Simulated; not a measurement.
# O2Bi4, PBE: a self-consistent calculation at fixed positions

Program: an electronic-structure code (development build), plane waves with its own PAW datasets. The cell is a known structure type with other elements put in, then strained and with its atoms displaced. It was generated, and needn't be a real material.

## Input

Lengths are in Å, energies in eV and positions fractional. Keys for the starting density, mixing and convergence are left out.

```yaml
crystal:
  lattice:
    - [0.011954, 3.927007, 0.019183]
    - [6.199973, -1.944562, -0.018725]
    - [1.02606, -0.022579, -5.253921]
  atoms:
    - { symbol: O, position: [0.216658, 0.41871, 0.671786] }
    - { symbol: O, position: [0.711076, 0.530808, 0.286761] }
    - { symbol: Bi, position: [0.428468, 0.801932, 0.282391] }
    - { symbol: Bi, position: [0.604327, 0.198507, 0.700237] }
    - { symbol: Bi, position: [0.161475, 0.338447, 0.152073] }
    - { symbol: Bi, position: [0.848687, 0.712762, 0.809602] }
kpoints:
  mp_grid: { grid: [5, 3, 4], shift: [0.5, 0.0, 0.5] }
magnetization:
  spin_polarized: false
scf:
  occupations: { method: fermi_dirac }
  lower_state_search: "off"
hamiltonian:
  pseudopotentials: { kind: paw }
  xc: pbe
basis:
  ecutwfc: 420
```

## Result

- Free energy: -50716.6471 eV per cell, -8452.7745 eV per atom (its zero depends on the PAW datasets)
- Energy extrapolated to zero smearing: -50716.6035 eV per cell
- Valence electrons: 72
- k-points at the start of the run: 30
- Spin: not polarised

Electrons near each atom are the smooth valence density's integral over a sphere (radii in Å: O 0.95, Bi 1.40). The spheres may overlap, only waves up to 11 Å⁻¹ are summed, and the values aren't ionic charges.

| Atom | Electrons |
|---|---|
| O 1 | 5.53 |
| O 2 | 5.56 |
| Bi 3 | 12.74 |
| Bi 4 | 12.72 |
| Bi 5 | 12.71 |
| Bi 6 | 12.75 |

Long-wave Fourier components of the smooth valence density, as its integral over the cell times exp(-iG·r), in electrons:

| h k l | d, Å | Re | Im |
|---|---|---|---|
| 0 1 0 | 6.089 | -11.9 | -0.07 |
| 0 0 1 | 5.252 | 1.27 | 0.56 |
| 0 1 1 | 4.422 | 3.13 | 3.77 |
| 1 0 0 | 3.746 | -5.79 | 1.33 |
| 1 -1 0 | 3.729 | -0.60 | 3.08 |
| 0 1 -1 | 3.644 | -7.24 | -2.18 |
| 1 -1 -1 | 3.144 | -7.78 | 0.58 |
| 1 0 1 | 3.125 | -4.33 | 2.53 |
| 0 2 0 | 3.045 | -16.7 | 5.70 |
| 1 0 -1 | 2.980 | 18.3 | -4.88 |
| 1 -1 1 | 2.947 | 18.7 | 1.44 |
| 0 2 1 | 2.887 | 9.20 | -3.55 |
| 1 1 0 | 2.833 | -13.5 | 1.40 |
| 1 -2 0 | 2.811 | -14.0 | -4.07 |

This state isn't known to be the ground state.
